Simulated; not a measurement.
# NdSnO3, r2SCAN: a self-consistent calculation at fixed positions

Program: an electronic-structure code (development build), plane waves with its own PAW datasets. The cell is a known structure type with other elements put in, at an estimated volume. It was generated, and needn't be a real material.

## Input

Lengths are in Å, energies in eV and positions fractional. Keys for the starting density, mixing and convergence are left out.

```yaml
crystal:
  lattice:
    - [3.865783, 0.0, 0.0]
    - [0.0, 3.865783, 0.0]
    - [0.0, 0.0, 3.865783]
  atoms:
    - { symbol: Nd, position: [0.0, 0.0, 0.0] }
    - { symbol: Sn, position: [0.5, 0.5, 0.5] }
    - { symbol: O, position: [0.0, 0.5, 0.5] }
    - { symbol: O, position: [0.5, 0.0, 0.5] }
    - { symbol: O, position: [0.5, 0.5, 0.0] }
kpoints:
  mp_grid: { grid: [5, 5, 5], shift: [0.0, 0.0, 0.0] }
magnetization:
  spin_polarized: false
scf:
  occupations: { method: gaussian, width: 0.0102 }
hamiltonian:
  pseudopotentials: { kind: paw }
  xc: r2scan
basis:
  ecutwfc: 500
```

## Result

- Free energy: -15088.9772 eV per cell, -3017.7954 eV per atom (its zero depends on the PAW datasets)
- Energy extrapolated to zero smearing: -15088.9768 eV per cell
- Valence electrons: 46
- k-points at the start of the run: 63 (the crystal's symmetry wasn't imposed)
- Spin: not polarised

Electrons near each atom are the smooth valence density's integral over a sphere (radii in Å: Nd 1.40, Sn 1.40, O 0.95). The spheres may overlap, only waves up to 11 Å⁻¹ are summed, and the values aren't ionic charges.

| Atom | Electrons |
|---|---|
| Nd 1 | 11.65 |
| Sn 2 | 13.72 |
| O 3 | 5.92 |
| O 4 | 5.92 |
| O 5 | 5.92 |

Long-wave Fourier components of the smooth valence density, as its integral over the cell times exp(-iG·r), in electrons:

| h k l | d, Å | Re | Im |
|---|---|---|---|
| 0 0 1 | 3.866 | -6.14 | 0.00 |
| 0 1 0 | 3.866 | -6.14 | 0.00 |
| 1 0 0 | 3.866 | -6.14 | 0.00 |
| 0 1 1 | 2.733 | 9.11 | 0.00 |
| 0 1 -1 | 2.733 | 9.11 | 0.00 |
| 1 0 1 | 2.733 | 9.11 | 0.00 |
| 1 0 -1 | 2.733 | 9.11 | 0.00 |
| 1 1 0 | 2.733 | 9.11 | 0.00 |
| 1 -1 0 | 2.733 | 9.11 | 0.00 |
| 1 1 1 | 2.232 | 8.74 | 0.00 |
| 1 1 -1 | 2.232 | 8.74 | 0.00 |
| 1 -1 1 | 2.232 | 8.74 | 0.00 |
| 1 -1 -1 | 2.232 | 8.83 | 0.00 |
| 0 0 2 | 1.933 | 16.9 | 0.00 |

This state isn't known to be the ground state.
